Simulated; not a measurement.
# Co4C4O12, PBE: a self-consistent calculation at fixed positions

Program: an electronic-structure code (development build), plane waves with its own PAW datasets. The cell is a known structure type with other elements put in, at an estimated volume. It was generated, and needn't be a real material.

## Input

Lengths are in Å, energies in eV and positions fractional. Keys for the starting density, mixing and convergence are left out.

```yaml
crystal:
  lattice:
    - [0.0, 7.96922237, 0.0]
    - [-2.30051841, 1.3282034, 4.98774346]
    - [2.30051841, 1.3282034, 4.98774346]
  atoms:
    - { symbol: Co, position: [0.0, 0.0, 0.0], spin: 3.0 }
    - { symbol: Co, position: [0.5, 0.5, 0.5], spin: 3.0 }
    - { symbol: Co, position: [0.25, 0.25, 0.25], spin: -3.0 }
    - { symbol: Co, position: [0.75, 0.75, 0.75], spin: -3.0 }
    - { symbol: C, position: [0.375, 0.875, 0.875] }
    - { symbol: C, position: [0.875, 0.375, 0.375] }
    - { symbol: C, position: [0.125, 0.625, 0.625] }
    - { symbol: C, position: [0.625, 0.125, 0.125] }
    - { symbol: O, position: [0.375, 0.602, 0.148] }
    - { symbol: O, position: [0.875, 0.102, 0.648] }
    - { symbol: O, position: [0.0115, 0.5115, 0.2385] }
    - { symbol: O, position: [0.5115, 0.0115, 0.7385] }
    - { symbol: O, position: [0.2385, 0.0115, 0.7385] }
    - { symbol: O, position: [0.7385, 0.5115, 0.2385] }
    - { symbol: O, position: [0.125, 0.898, 0.352] }
    - { symbol: O, position: [0.625, 0.398, 0.852] }
    - { symbol: O, position: [0.4885, 0.9885, 0.2615] }
    - { symbol: O, position: [0.9885, 0.4885, 0.7615] }
    - { symbol: O, position: [0.2615, 0.4885, 0.7615] }
    - { symbol: O, position: [0.7615, 0.9885, 0.2615] }
kpoints:
  mp_grid: { grid: [3, 4, 4], shift: [0.5, 0.5, 0.5] }
magnetization:
  spin_polarized: true
scf:
  occupations: { method: fermi_dirac }
hamiltonian:
  pseudopotentials: { kind: paw }
  xc: pbe
basis:
  ecutwfc: 420
```

## Result

- Free energy: -28309.0841 eV per cell, -1415.4542 eV per atom (its zero depends on the PAW datasets)
- Energy extrapolated to zero smearing: -28308.9971 eV per cell
- Valence electrons: 156
- k-points at the start of the run: 24
- Spin: collinear
- Total spin moment of the cell: about 0.0 μB

Electrons near each atom are the smooth valence density's integral over a sphere (radii in Å: Co 1.39, C 1.06, O 0.95). The spheres may overlap, only waves up to 11 Å⁻¹ are summed, and the values aren't ionic charges. The spin moments are the program's own, from other spheres that don't overlap.

| Atom | Electrons | Spin moment, μB |
|---|---|---|
| Co 1 | 16.38 | 2.47 |
| Co 2 | 16.38 | 2.47 |
| Co 3 | 16.38 | -2.47 |
| Co 4 | 16.38 | -2.47 |
| C 5 | 6.34 | 0.00 |
| C 6 | 6.34 | 0.00 |
| C 7 | 6.34 | 0.00 |
| C 8 | 6.34 | 0.00 |
| O 9 | 6.04 | 0.00 |
| O 10 | 6.04 | 0.00 |
| O 11 | 6.04 | 0.00 |
| O 12 | 6.04 | 0.00 |
| O 13 | 6.04 | 0.00 |
| O 14 | 6.04 | 0.00 |
| O 15 | 6.04 | 0.00 |
| O 16 | 6.04 | 0.00 |
| O 17 | 6.04 | 0.00 |
| O 18 | 6.04 | 0.00 |
| O 19 | 6.04 | 0.00 |
| O 20 | 6.04 | 0.00 |

Long-wave Fourier components of the smooth valence density, as its integral over the cell times exp(-iG·r), in electrons:

| h k l | d, Å | Re | Im |
|---|---|---|---|
| 1 0 -1 | 3.517 | 30.2 | 0.00 |
| 1 -1 0 | 3.517 | 30.2 | 0.00 |
| 2 1 1 | 3.517 | 30.2 | 0.00 |
| 1 1 2 | 2.727 | 66.5 | 0.00 |
| 1 2 1 | 2.727 | 66.5 | 0.00 |
| 2 -1 -1 | 2.727 | 66.5 | 0.00 |
| 0 2 2 | 2.494 | -8.00 | 0.00 |
| 0 1 -1 | 2.300 | 30.2 | 0.00 |
| 3 0 1 | 2.300 | 30.2 | 0.00 |
| 3 1 0 | 2.300 | 30.2 | 0.00 |
| 0 0 2 | 2.089 | -29.1 | 0.00 |
| 0 2 0 | 2.089 | 29.1 | 0.00 |
| 3 0 -1 | 2.089 | 29.1 | 0.00 |
| 3 -1 0 | 2.089 | -29.1 | 0.00 |

This state isn't known to be the ground state.
